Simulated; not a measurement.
# ReI6Cs2, PBEsol: a self-consistent calculation at fixed positions

Program: an electronic-structure code (development build), plane waves with its own PAW datasets. The cell is a known structure type with other elements put in, then strained and with its atoms displaced. It was generated, and needn't be a real material.

## Input

Lengths are in Å, energies in eV and positions fractional. Keys for the starting density, mixing and convergence are left out.

```yaml
crystal:
  lattice:
    - [8.155363, -0.062413, -0.063575]
    - [-4.131732, 7.279028, 0.011752]
    - [-0.050014, -0.0182, 6.610885]
  atoms:
    - { symbol: Re, position: [0.018576, 0.011034, 0.028181] }
    - { symbol: I, position: [0.28393, 0.129849, 0.209311] }
    - { symbol: I, position: [0.857774, 0.136686, 0.230591] }
    - { symbol: I, position: [0.844355, 0.701335, 0.174048] }
    - { symbol: I, position: [0.146105, 0.301126, 0.788608] }
    - { symbol: I, position: [0.169482, 0.840307, 0.782948] }
    - { symbol: I, position: [0.70802, 0.832757, 0.805521] }
    - { symbol: Cs, position: [0.36562, 0.682072, 0.313238] }
    - { symbol: Cs, position: [0.693918, 0.360298, 0.682585] }
kpoints:
  mp_grid: { grid: [3, 3, 3], shift: [0.5, 0.5, 0.5] }
magnetization:
  spin_polarized: false
scf:
  occupations: { method: fermi_dirac }
  lower_state_search: "off"
hamiltonian:
  pseudopotentials: { kind: paw }
  xc: pbesol
basis:
  ecutwfc: 420
```

## Result

- Free energy: -66504.8356 eV per cell, -7389.4262 eV per atom (its zero depends on the PAW datasets)
- Energy extrapolated to zero smearing: -66504.6688 eV per cell
- Valence electrons: 135
- k-points at the start of the run: 14
- Spin: not polarised

Electrons near each atom are the smooth valence density's integral over a sphere (radii in Å: Re 1.40, I 1.40, Cs 1.40). The spheres may overlap, only waves up to 11 Å⁻¹ are summed, and the values aren't ionic charges.

| Atom | Electrons |
|---|---|
| Re 1 | 14.29 |
| I 2 | 15.46 |
| I 3 | 15.23 |
| I 4 | 15.26 |
| I 5 | 15.14 |
| I 6 | 15.12 |
| I 7 | 15.19 |
| Cs 8 | 6.67 |
| Cs 9 | 6.67 |

Long-wave Fourier components of the smooth valence density, as its integral over the cell times exp(-iG·r), in electrons:

| h k l | d, Å | Re | Im |
|---|---|---|---|
| 0 1 0 | 7.247 | 32.8 | 3.78 |
| 1 -1 0 | 7.153 | 34.4 | 0.29 |
| 1 0 0 | 7.061 | 33.7 | -1.27 |
| 0 0 1 | 6.610 | 31.8 | -1.54 |
| 0 1 -1 | 4.898 | 27.7 | 12.6 |
| 1 -1 -1 | 4.881 | 29.0 | 1.88 |
| 0 1 1 | 4.870 | 8.42 | -3.50 |
| 1 0 -1 | 4.865 | 10.8 | 2.35 |
| 1 -1 1 | 4.829 | 16.5 | -7.98 |
| 1 0 1 | 4.787 | 28.0 | -1.04 |
| 1 -2 0 | 4.184 | -2.70 | 0.23 |
| 1 1 0 | 4.129 | -2.40 | -9.23 |
| 2 -1 0 | 4.077 | -1.54 | 5.07 |
| 0 2 0 | 3.624 | -26.0 | -2.64 |

This state isn't known to be the ground state.
